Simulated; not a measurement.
# Au4Y6, r2SCAN: a self-consistent calculation at fixed positions

Program: an electronic-structure code (development build), plane waves with its own PAW datasets. The cell is a slab in vacuum. It was generated, and needn't be a real material.

## Input

Lengths are in Å, energies in eV and positions fractional. Keys for the starting density, mixing and convergence are left out.

```yaml
crystal:
  lattice:
    - [3.864085, 0.0, 0.0]
    - [0.302792, -8.040987, 0.0]
    - [0.0, 0.0, 23.93962785]
  atoms:
    - { symbol: Au, position: [0.982173, 0.162982, 0.57323994] }
    - { symbol: Au, position: [0.981479, 0.601054, 0.64494018] }
    - { symbol: Au, position: [0.006516, 0.84264, 0.4800163] }
    - { symbol: Au, position: [0.957513, 0.390787, 0.39638086] }
    - { symbol: "Y", position: [0.008015, 0.00109, 0.35505982] }
    - { symbol: "Y", position: [0.925846, 0.495719, 0.52732898] }
    - { symbol: "Y", position: [0.433803, 0.638634, 0.40887423] }
    - { symbol: "Y", position: [0.420704, 0.214576, 0.47085461] }
    - { symbol: "Y", position: [0.344182, 0.33291, 0.63284968] }
    - { symbol: "Y", position: [0.414929, 0.822816, 0.56430687] }
kpoints:
  mp_grid: { grid: [5, 3, 1], shift: [0.0, 0.5, 0.0] }
magnetization:
  spin_polarized: false
scf:
  occupations: { method: gaussian, width: 0.1187 }
  lower_state_search: "off"
hamiltonian:
  pseudopotentials: { kind: paw }
  xc: r2scan
efield:
  axis: 3
  dipole_correction: true
  amplitude: -0.109
basis:
  ecutwfc: 500
```

## Result

- Free energy: -75813.0980 eV per cell, -7581.3098 eV per atom (its zero depends on the PAW datasets)
- Energy extrapolated to zero smearing: -75813.0602 eV per cell
- Valence electrons: 142
- k-points at the start of the run: 8
- Spin: not polarised

Electrons near each atom are the smooth valence density's integral over a sphere (radii in Å: Au 1.40, Y 1.40). The spheres may overlap, only waves up to 11 Å⁻¹ are summed, and the values aren't ionic charges.

| Atom | Electrons |
|---|---|
| Au 1 | 18.04 |
| Au 2 | 17.92 |
| Au 3 | 18.00 |
| Au 4 | 17.94 |
| Y 5 | 8.68 |
| Y 6 | 8.95 |
| Y 7 | 8.85 |
| Y 8 | 8.82 |
| Y 9 | 9.06 |
| Y 10 | 8.87 |

Long-wave Fourier components of the smooth valence density, as its integral over the cell times exp(-iG·r), in electrons:

| h k l | d, Å | Re | Im |
|---|---|---|---|
| 0 0 1 | 23.940 | -116 | 7.25 |
| 0 0 2 | 11.970 | 56.7 | -8.27 |
| 0 1 0 | 8.041 | -13.9 | -3.07 |
| 0 0 3 | 7.980 | 0.89 | 2.57 |
| 0 1 1 | 7.622 | 6.20 | -5.57 |
| 0 1 -1 | 7.622 | 9.27 | 10.3 |
| 0 1 2 | 6.675 | 6.33 | 4.94 |
| 0 1 -2 | 6.675 | 6.42 | -4.36 |
| 0 0 4 | 5.985 | -28.0 | 4.16 |
| 0 1 3 | 5.664 | -14.0 | 3.69 |
| 0 1 -3 | 5.664 | -23.8 | -14.7 |
| 0 1 4 | 4.801 | 12.0 | -9.04 |
| 0 1 -4 | 4.801 | 31.8 | 33.4 |
| 0 0 5 | 4.788 | 22.2 | -5.52 |

This state isn't known to be the ground state.
